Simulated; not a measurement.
# TmNi2Sn, r2SCAN: a self-consistent calculation at fixed positions

Program: an electronic-structure code (development build), plane waves with its own PAW datasets. The cell is a known structure type with other elements put in, at an estimated volume. It was generated, and needn't be a real material.

## Input

Lengths are in Å, energies in eV and positions fractional. Keys for the starting density, mixing and convergence are left out.

```yaml
crystal:
  lattice:
    - [0.0, 3.2183, 3.2183]
    - [3.2183, 0.0, 3.2183]
    - [3.2183, 3.2183, 0.0]
  atoms:
    - { symbol: Tm, position: [0.5, 0.5, 0.5] }
    - { symbol: Ni, position: [0.25, 0.25, 0.25] }
    - { symbol: Ni, position: [0.75, 0.75, 0.75] }
    - { symbol: Sn, position: [0.0, 0.0, 0.0] }
kpoints:
  mp_grid: { grid: [5, 5, 5], shift: [0.0, 0.0, 0.0] }
magnetization:
  spin_polarized: false
scf:
  occupations: { method: fermi_dirac }
  lower_state_search: standard
hamiltonian:
  pseudopotentials: { kind: paw }
  xc: r2scan
basis:
  ecutwfc: 500
```

## Result

- Free energy: -30652.5571 eV per cell, -7663.1393 eV per atom (its zero depends on the PAW datasets)
- Energy extrapolated to zero smearing: -30652.3663 eV per cell
- Valence electrons: 73
- k-points at the start of the run: 63 (the crystal's symmetry wasn't imposed)
- Spin: not polarised

Electrons near each atom are the smooth valence density's integral over a sphere (radii in Å: Tm 1.40, Ni 1.38, Sn 1.40). The spheres may overlap, only waves up to 11 Å⁻¹ are summed, and the values aren't ionic charges.

| Atom | Electrons |
|---|---|
| Tm 1 | 21.01 |
| Ni 2 | 17.59 |
| Ni 3 | 17.59 |
| Sn 4 | 12.41 |

Long-wave Fourier components of the smooth valence density, as its integral over the cell times exp(-iG·r), in electrons:

| h k l | d, Å | Re | Im |
|---|---|---|---|
| 0 1 0 | 3.716 | -7.98 | 0.00 |
| 1 0 0 | 3.716 | -7.98 | 0.00 |
| 0 0 1 | 3.716 | -7.98 | 0.00 |
| 1 1 1 | 3.716 | -7.98 | 0.00 |
| 1 1 0 | 3.218 | -3.19 | 0.00 |
| 0 1 1 | 3.218 | -3.19 | 0.00 |
| 1 0 1 | 3.218 | -3.19 | 0.00 |
| 1 -1 0 | 2.276 | 42.3 | 0.00 |
| 0 1 -1 | 2.276 | 42.3 | 0.00 |
| 1 0 -1 | 2.276 | 42.3 | 0.00 |
| 1 2 1 | 2.276 | 42.3 | 0.00 |
| 2 1 1 | 2.276 | 42.3 | 0.00 |
| 1 1 2 | 2.276 | 42.3 | 0.00 |
| 0 2 1 | 1.941 | -6.27 | 0.00 |

This state isn't known to be the ground state.
